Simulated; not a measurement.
# Ti4O12Ca4, LDA +U: a self-consistent calculation at fixed positions

Program: an electronic-structure code (development build), plane waves with its own PAW datasets. The cell is a crystal's, with a point defect. It was generated, and needn't be a real material.

## Input

Lengths are in Å, energies in eV and positions fractional. Keys for the starting density, mixing and convergence are left out.

```yaml
crystal:
  lattice:
    - [3.83473784, 3.83473784, 0.0]
    - [-3.83473784, 3.83473784, 0.0]
    - [0.0, 0.0, 7.66947567]
  atoms:
    - { symbol: Ti, position: [0.0, 0.0, 0.0], spin: 1.0 }
    - { symbol: Ti, position: [0.0, 0.0, 0.5] }
    - { symbol: Ti, position: [0.5, 0.5, 0.0] }
    - { symbol: Ti, position: [0.5, 0.5, 0.5] }
    - { symbol: O, position: [0.265320942, 0.734679058, 0.0] }
    - { symbol: O, position: [0.25, 0.75, 0.5] }
    - { symbol: O, position: [0.734679058, 0.265320942, 0.0] }
    - { symbol: O, position: [0.75, 0.25, 0.5] }
    - { symbol: O, position: [0.265320942, 0.265320942, 0.0] }
    - { symbol: O, position: [0.25, 0.25, 0.5] }
    - { symbol: O, position: [0.734679058, 0.734679058, 0.0] }
    - { symbol: O, position: [0.75, 0.75, 0.5] }
    - { symbol: O, position: [0.0, 0.0, 0.265320942] }
    - { symbol: O, position: [0.0, 0.0, 0.734679058] }
    - { symbol: O, position: [0.5, 0.5, 0.25] }
    - { symbol: O, position: [0.5, 0.5, 0.75] }
    - { symbol: Ca, position: [0.5, 0.0, 0.25] }
    - { symbol: Ca, position: [0.5, 0.0, 0.75] }
    - { symbol: Ca, position: [0.0, 0.5, 0.25] }
    - { symbol: Ca, position: [0.0, 0.5, 0.75] }
kpoints:
  mp_grid: { grid: [4, 4, 3], shift: [0.5, 0.5, 0.0] }
magnetization:
  spin_polarized: true
scf:
  occupations: { method: fermi_dirac, width: 0.084 }
hamiltonian:
  pseudopotentials: { kind: paw }
  xc: lda
  hubbard:
    projectors: all-electron-ortho-atomic
    sites: [{ species: Ti, l: d, u_eff: 4.35 }]
basis:
  ecutwfc: 420
total_charge: -1
```

## Result

- Free energy: -23560.5446 eV per cell, -1178.0272 eV per atom (its zero depends on the PAW datasets)
- Energy extrapolated to zero smearing: -23560.5445 eV per cell
- Valence electrons: 161
- k-points at the start of the run: 24 (the crystal's symmetry wasn't imposed)
- Spin: collinear
- Total spin moment of the cell: about 1.0 μB

Electrons near each atom are the smooth valence density's integral over a sphere (radii in Å: Ti 1.40, O 0.95, Ca 1.40). The spheres may overlap, only waves up to 11 Å⁻¹ are summed, and the values aren't ionic charges. The spin moments are the program's own, from other spheres that don't overlap.

| Atom | Electrons | Spin moment, μB |
|---|---|---|
| Ti 1 | 11.59 | 0.66 |
| Ti 2 | 12.93 | 0.03 |
| Ti 3 | 13.44 | 0.02 |
| Ti 4 | 12.41 | 0.01 |
| O 5 | 5.79 | -0.01 |
| O 6 | 5.77 | 0.00 |
| O 7 | 5.79 | -0.01 |
| O 8 | 5.77 | 0.00 |
| O 9 | 5.79 | -0.01 |
| O 10 | 5.77 | 0.00 |
| O 11 | 5.79 | -0.01 |
| O 12 | 5.77 | 0.00 |
| O 13 | 5.78 | 0.00 |
| O 14 | 5.78 | 0.00 |
| O 15 | 5.77 | 0.00 |
| O 16 | 5.77 | 0.00 |
| Ca 17 | 8.42 | 0.00 |
| Ca 18 | 8.42 | 0.00 |
| Ca 19 | 8.42 | 0.00 |
| Ca 20 | 8.42 | 0.00 |

Long-wave Fourier components of the smooth valence density, as its integral over the cell times exp(-iG·r), in electrons:

| h k l | d, Å | Re | Im |
|---|---|---|---|
| 0 0 1 | 7.670 | -1.04 | 0.00 |
| 0 1 0 | 5.423 | -2.10 | 0.00 |
| 1 0 0 | 5.423 | -2.14 | 0.00 |
| 0 1 1 | 4.428 | -3.05 | 0.00 |
| 0 1 -1 | 4.428 | -3.05 | 0.00 |
| 1 0 1 | 4.428 | -3.08 | 0.00 |
| 1 0 -1 | 4.428 | -3.08 | 0.00 |
| 1 1 0 | 3.835 | 27.7 | 0.00 |
| 1 -1 0 | 3.835 | 27.7 | 0.00 |
| 0 0 2 | 3.835 | 27.7 | 0.00 |
| 1 1 1 | 3.430 | -0.66 | 0.00 |
| 1 1 -1 | 3.430 | -0.66 | 0.00 |
| 1 -1 1 | 3.430 | -0.66 | 0.00 |
| 1 -1 -1 | 3.430 | -0.66 | 0.00 |

This state isn't known to be the ground state.
